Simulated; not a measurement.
# CdPr, PBE: a self-consistent calculation at fixed positions

Program: an electronic-structure code (development build), plane waves with its own PAW datasets. The cell is a slab in vacuum. It was generated, and needn't be a real material.

## Input

Lengths are in Å, energies in eV and positions fractional. Keys for the starting density, mixing and convergence are left out.

```yaml
crystal:
  lattice:
    - [3.79509, 0.0, 0.0]
    - [-0.089312, -5.377331, 0.0]
    - [0.0, 0.0, 17.743215]
  atoms:
    - { symbol: Cd, position: [0.03772, 0.809371, 0.52094364] }
    - { symbol: Pr, position: [0.519468, 0.194922, 0.47905636], spin: 2.0 }
kpoints:
  mp_grid: { grid: [5, 4, 1], shift: [0.5, 0.5, 0.0] }
magnetization:
  spin_polarized: true
scf:
  occupations: { method: fermi_dirac }
hamiltonian:
  pseudopotentials: { kind: paw }
  xc: pbe
efield:
  axis: 3
  dipole_correction: true
  amplitude: 0.172
basis:
  ecutwfc: 420
```

## Result

- Free energy: -15187.0884 eV per cell, -7593.5442 eV per atom (its zero depends on the PAW datasets)
- Energy extrapolated to zero smearing: -15186.9726 eV per cell
- Valence electrons: 33
- k-points at the start of the run: 10
- Spin: collinear
- Total spin moment of the cell: about 3.8 μB

Electrons near each atom are the smooth valence density's integral over a sphere (radii in Å: Cd 1.40, Pr 1.40). The spheres may overlap, only waves up to 11 Å⁻¹ are summed, and the values aren't ionic charges. The spin moments are the program's own, from other spheres that don't overlap.

| Atom | Electrons | Spin moment, μB |
|---|---|---|
| Cd 1 | 18.77 | 0.09 |
| Pr 2 | 10.48 | 2.60 |

Long-wave Fourier components of the smooth valence density, as its integral over the cell times exp(-iG·r), in electrons:

| h k l | d, Å | Re | Im |
|---|---|---|---|
| 0 0 1 | 17.743 | -32.1 | 0.93 |
| 0 0 2 | 8.872 | 29.5 | -1.92 |
| 0 0 3 | 5.914 | -25.9 | 2.93 |
| 0 1 0 | 5.377 | 9.66 | 7.39 |
| 0 1 1 | 5.146 | -12.6 | -6.88 |
| 0 1 -1 | 5.146 | -6.22 | -7.74 |
| 0 1 2 | 4.598 | 14.9 | 6.23 |
| 0 1 -2 | 4.598 | 2.69 | 7.91 |
| 0 0 4 | 4.436 | 21.7 | -3.88 |
| 0 1 3 | 3.979 | -16.2 | -5.47 |
| 0 1 -3 | 3.979 | 0.60 | -7.90 |
| 1 0 0 | 3.795 | 7.84 | -2.75 |
| 1 0 1 | 3.711 | -7.15 | 5.52 |
| 1 0 -1 | 3.711 | -8.31 | -0.11 |

This state isn't known to be the ground state. An open f shell has many self-consistent states, and a run often ends in a higher one.
